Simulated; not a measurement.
# O4Al2Bi2, r2SCAN: a self-consistent calculation at fixed positions

Program: an electronic-structure code (development build), plane waves with its own PAW datasets. The cell is a known structure type with other elements put in, then strained and with its atoms displaced. It was generated, and needn't be a real material.

## Input

Lengths are in Å, energies in eV and positions fractional. Keys for the starting density, mixing and convergence are left out.

```yaml
crystal:
  lattice:
    - [-0.002313, 3.758281, 3.756206]
    - [3.751538, 0.005172, 3.748722]
    - [3.765026, 3.764284, -0.008316]
  atoms:
    - { symbol: O, position: [0.108874, 0.135698, 0.124721] }
    - { symbol: O, position: [0.621687, 0.116909, 0.136537] }
    - { symbol: O, position: [0.124797, 0.125968, 0.610574] }
    - { symbol: O, position: [0.134651, 0.625056, 0.118936] }
    - { symbol: Al, position: [0.984859, 0.004914, 0.005274] }
    - { symbol: Al, position: [0.240362, 0.259431, 0.251488] }
    - { symbol: Bi, position: [0.50311, 0.500985, 0.507356] }
    - { symbol: Bi, position: [0.753711, 0.74724, 0.743203] }
kpoints:
  mp_grid: { grid: [4, 4, 4], shift: [0.0, 0.0, 0.0] }
magnetization:
  spin_polarized: false
scf:
  occupations: { method: tetrahedron }
  lower_state_search: "off"
hamiltonian:
  pseudopotentials: { kind: paw }
  xc: r2scan
basis:
  ecutwfc: 500
```

## Result

- Free energy: -28180.1453 eV per cell, -3522.5182 eV per atom (its zero depends on the PAW datasets)
- Valence electrons: 60
- k-points at the start of the run: 36
- Spin: not polarised

Electrons near each atom are the smooth valence density's integral over a sphere (radii in Å: O 0.95, Al 1.40, Bi 1.40). The spheres may overlap, only waves up to 11 Å⁻¹ are summed, and the values aren't ionic charges.

| Atom | Electrons |
|---|---|
| O 1 | 5.96 |
| O 2 | 5.99 |
| O 3 | 5.97 |
| O 4 | 5.99 |
| Al 5 | 6.38 |
| Al 6 | 6.84 |
| Bi 7 | 12.64 |
| Bi 8 | 12.65 |

Long-wave Fourier components of the smooth valence density, as its integral over the cell times exp(-iG·r), in electrons:

| h k l | d, Å | Re | Im |
|---|---|---|---|
| 0 0 1 | 4.350 | -2.66 | 1.69 |
| 1 0 0 | 4.341 | -1.34 | 2.14 |
| 1 1 1 | 4.338 | -1.38 | -0.81 |
| 0 1 0 | 4.330 | -2.07 | 1.66 |
| 0 1 1 | 3.759 | -1.07 | -1.08 |
| 1 0 1 | 3.759 | 0.17 | -0.81 |
| 1 1 0 | 3.757 | 0.07 | -0.15 |
| 1 0 -1 | 2.663 | 14.2 | -0.19 |
| 1 1 2 | 2.662 | 14.2 | -1.45 |
| 0 1 -1 | 2.657 | 14.2 | 0.91 |
| 2 1 1 | 2.657 | 14.1 | -1.12 |
| 1 -1 0 | 2.654 | 14.1 | 0.84 |
| 1 2 1 | 2.652 | 14.0 | 0.58 |
| 0 1 2 | 2.271 | -10.0 | -9.79 |

This state isn't known to be the ground state.
